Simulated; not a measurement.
# Hf3TaO5F, PBE: a self-consistent calculation at fixed positions

Program: an electronic-structure code (development build), plane waves with its own PAW datasets. The cell is a crystal's, with a point defect. It was generated, and needn't be a real material.

## Input

Lengths are in Å, energies in eV and positions fractional. Keys for the starting density, mixing and convergence are left out.

```yaml
crystal:
  lattice:
    - [0.025909, 3.704505, 3.9752]
    - [3.93727, 0.038167, 3.962942]
    - [3.95659, 3.711567, 0.018847]
  atoms:
    - { symbol: Hf, position: [0.496741, 0.517022, 0.510268] }
    - { symbol: Ta, position: [0.993145, 0.022918, 0.977706] }
    - { symbol: O, position: [0.750381, 0.232672, 0.263025] }
    - { symbol: O, position: [0.263987, 0.734941, 0.252903] }
    - { symbol: O, position: [0.241225, 0.756247, 0.757261] }
    - { symbol: F, position: [0.743807, 0.234786, 0.764585] }
    - { symbol: O, position: [0.241263, 0.249611, 0.765802] }
    - { symbol: O, position: [0.75522, 0.744322, 0.263553] }
    - { symbol: Hf, position: [0.22201, 0.249778, 0.26639] }
    - { symbol: Hf, position: [0.730326, 0.750873, 0.75279] }
kpoints:
  mp_grid: { grid: [4, 4, 4], shift: [0.0, 0.0, 0.0] }
magnetization:
  spin_polarized: false
scf:
  occupations: { method: gaussian, width: 0.0425 }
hamiltonian:
  pseudopotentials: { kind: paw }
  xc: pbe
total_charge: 2
basis:
  ecutwfc: 420
```

## Result

- Free energy: -60779.5443 eV per cell, -6077.9544 eV per atom (its zero depends on the PAW datasets)
- Energy extrapolated to zero smearing: -60779.5406 eV per cell
- Valence electrons: 126
- k-points at the start of the run: 36
- Spin: not polarised

Electrons near each atom are the smooth valence density's integral over a sphere (radii in Å: Hf 1.40, Ta 1.40, O 0.95, F 0.96). The spheres may overlap, only waves up to 11 Å⁻¹ are summed, and the values aren't ionic charges.

| Atom | Electrons |
|---|---|
| Hf 1 | 25.55 |
| Ta 2 | 12.77 |
| O 3 | 5.71 |
| O 4 | 5.85 |
| O 5 | 5.81 |
| F 6 | 7.06 |
| O 7 | 5.75 |
| O 8 | 5.75 |
| Hf 9 | 23.49 |
| Hf 10 | 23.48 |

Long-wave Fourier components of the smooth valence density, as its integral over the cell times exp(-iG·r), in electrons:

| h k l | d, Å | Re | Im |
|---|---|---|---|
| 1 1 1 | 4.484 | -11.1 | 4.46 |
| 0 0 1 | 4.455 | -13.5 | 3.63 |
| 1 0 0 | 4.443 | -10.9 | 1.06 |
| 0 1 0 | 4.423 | -11.2 | 0.05 |
| 1 1 0 | 3.959 | -0.11 | -7.40 |
| 0 1 1 | 3.934 | -0.61 | -1.03 |
| 1 0 1 | 3.689 | -2.25 | -3.24 |
| 1 2 1 | 2.793 | 47.3 | -0.90 |
| 1 0 -1 | 2.788 | 47.1 | 6.41 |
| 2 1 1 | 2.710 | 44.0 | 6.60 |
| 1 1 2 | 2.707 | 44.3 | -1.90 |
| 0 1 -1 | 2.688 | 44.4 | -1.97 |
| 1 -1 0 | 2.675 | 44.0 | 9.00 |
| 2 2 1 | 2.379 | -9.57 | 3.96 |

This state isn't known to be the ground state.
